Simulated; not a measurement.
# Ni4Mg2, revPBE: a self-consistent calculation at fixed positions

Program: an electronic-structure code (development build), plane waves with its own PAW datasets. The cell is a known structure type with other elements put in, then strained and with its atoms displaced. It was generated, and needn't be a real material.

## Input

Lengths are in Å, energies in eV and positions fractional. Keys for the starting density, mixing and convergence are left out.

```yaml
crystal:
  lattice:
    - [0.019857, 3.399639, 3.425513]
    - [3.440523, 0.019828, 3.425542]
    - [3.457768, 3.416913, 0.002583]
  atoms:
    - { symbol: Ni, position: [0.069999, 0.974907, 0.977059] }
    - { symbol: Ni, position: [0.509217, 0.007212, 0.004247] }
    - { symbol: Ni, position: [0.949634, 0.992809, 0.545489] }
    - { symbol: Ni, position: [0.004932, 0.514912, 0.97733] }
    - { symbol: Mg, position: [0.402766, 0.368514, 0.342379] }
    - { symbol: Mg, position: [0.617252, 0.623275, 0.590114] }
kpoints:
  mp_grid: { grid: [5, 5, 5], shift: [0.0, 0.0, 0.0] }
magnetization:
  spin_polarized: false
scf:
  occupations: { method: tetrahedron }
  lower_state_search: "off"
hamiltonian:
  pseudopotentials: { kind: paw }
  xc: revpbe
basis:
  ecutwfc: 420
```

## Result

- Free energy: -27225.3793 eV per cell, -4537.5632 eV per atom (its zero depends on the PAW datasets)
- Valence electrons: 92
- k-points at the start of the run: 63
- Spin: not polarised

Electrons near each atom are the smooth valence density's integral over a sphere (radii in Å: Ni 1.38, Mg 1.40). The spheres may overlap, only waves up to 11 Å⁻¹ are summed, and the values aren't ionic charges.

| Atom | Electrons |
|---|---|
| Ni 1 | 17.84 |
| Ni 2 | 18.00 |
| Ni 3 | 17.96 |
| Ni 4 | 17.92 |
| Mg 5 | 9.10 |
| Mg 6 | 9.13 |

Long-wave Fourier components of the smooth valence density, as the integral over the cell of the density times exp(-iG·r), in electrons:

| h k l | d, Å | Re | Im |
|---|---|---|---|
| 1 1 1 | 3.966 | -20.5 | 0.23 |
| 0 0 1 | 3.962 | 19.7 | 5.83 |
| 0 1 0 | 3.935 | 19.2 | 3.52 |
| 1 0 0 | 3.935 | 15.8 | -0.55 |
| 0 1 1 | 3.439 | -0.38 | 6.00 |
| 1 1 0 | 3.424 | 0.14 | 4.33 |
| 1 0 1 | 3.398 | 1.11 | -1.57 |
| 1 1 2 | 2.430 | -11.7 | -7.32 |
| 1 2 1 | 2.427 | -12.2 | -2.59 |
| 1 0 -1 | 2.426 | 12.2 | -18.7 |
| 2 1 1 | 2.413 | -13.6 | -14.7 |
| 0 1 -1 | 2.411 | 13.5 | -3.52 |
| 1 -1 0 | 2.404 | 10.1 | -5.25 |
| 1 2 2 | 2.078 | 29.8 | 6.47 |

This state isn't known to be the ground state. Spin polarisation was switched off, and a magnetic state may lie much lower.
